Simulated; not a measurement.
# Ni3Se2Pb2, PBE +U with spin-orbit coupling: a self-consistent calculation at fixed positions

Program: an electronic-structure code (development build), plane waves with its own PAW datasets. The cell matches entry 8104159 of the Crystallography Open Database, at 0.971 times its volume per atom.

## Input

Lengths are in Å, energies in eV and positions fractional. Keys for the starting density, mixing and convergence are left out.

```yaml
crystal:
  lattice:
    - [2.781343, 4.817423, 0.0]
    - [-2.781343, 4.817423, 0.0]
    - [0.0, -3.211615, 4.716206]
  atoms:
    - { symbol: Ni, position: [0.0, 0.0, 0.5], spin: 2, spin_axis: [0.0, -0.56286, 0.82655] }
    - { symbol: Ni, position: [0.5, 0.0, 0.5], spin: 2, spin_axis: [0.0, -0.56286, 0.82655] }
    - { symbol: Ni, position: [0.0, 0.5, 0.5], spin: 2, spin_axis: [0.0, -0.56286, 0.82655] }
    - { symbol: Se, position: [0.2809, 0.2809, 0.8427] }
    - { symbol: Se, position: [0.7191, 0.7191, 0.1573] }
    - { symbol: Pb, position: [0.5, 0.5, 0.5] }
    - { symbol: Pb, position: [0.0, 0.0, 0.0] }
kpoints:
  mp_grid: { grid: [4, 4, 4], shift: [0.0, 0.0, 0.0] }
magnetization:
  noncollinear: true
  spin_orbit: true
scf:
  occupations: { method: fermi_dirac, width: 0.0118 }
hamiltonian:
  pseudopotentials: { kind: paw_fr }
  xc: pbe
  hubbard:
    projectors: all-electron-ortho-atomic
    sites: [{ species: Ni, l: d, u_eff: 2.75 }]
total_charge: -1
basis:
  ecutwfc: 420
```

## Result

- Free energy: -52332.7036 eV per cell, -7476.1005 eV per atom (its zero depends on the PAW datasets)
- Energy extrapolated to zero smearing: -52332.7029 eV per cell
- Valence electrons: 115
- k-points at the start of the run: 24
- Spin: spinor wavefunctions, with every site's spin moment under 0.01 μB

Electrons near each atom are the smooth valence density's integral over a sphere (radii in Å: Ni 1.38, Se 1.40, Pb 1.40). The spheres may overlap, only waves up to 11 Å⁻¹ are summed, and the values aren't ionic charges.

| Atom | Electrons |
|---|---|
| Ni 1 | 17.95 |
| Ni 2 | 17.95 |
| Ni 3 | 17.95 |
| Se 4 | 15.31 |
| Se 5 | 15.31 |
| Pb 6 | 12.15 |
| Pb 7 | 12.07 |

Eigenvalues of the Hubbard occupation matrices (spin and orbital together):

- Ni 1 3d: 0.79 0.79 0.91 0.91 0.94 0.94 0.95 0.95 0.96 0.96
- Ni 2 3d: 0.79 0.79 0.91 0.91 0.94 0.94 0.95 0.95 0.96 0.96
- Ni 3 3d: 0.79 0.79 0.91 0.91 0.94 0.94 0.95 0.95 0.96 0.96

Long-wave Fourier components of the smooth valence density, as its integral over the cell times exp(-iG·r), in electrons:

| h k l | d, Å | Re | Im |
|---|---|---|---|
| 0 0 1 | 4.716 | -33.1 | 0.00 |
| 0 1 0 | 4.560 | 10.7 | 0.00 |
| 1 0 0 | 4.560 | 10.7 | 0.00 |
| 1 1 -1 | 4.560 | 10.7 | 0.00 |
| 0 1 -1 | 3.982 | -19.6 | 0.00 |
| 1 0 -1 | 3.982 | -19.6 | 0.00 |
| 1 1 0 | 3.982 | -19.6 | 0.00 |
| 0 1 1 | 2.851 | 15.8 | 0.00 |
| 1 0 1 | 2.851 | 15.8 | 0.00 |
| 1 1 -2 | 2.851 | 15.8 | 0.00 |
| 1 -1 0 | 2.781 | 21.2 | 0.00 |
| 1 2 -1 | 2.781 | 21.2 | 0.00 |
| 2 1 -1 | 2.781 | 21.2 | 0.00 |
| 0 1 -2 | 2.440 | -3.41 | 0.00 |

This state isn't known to be the ground state.
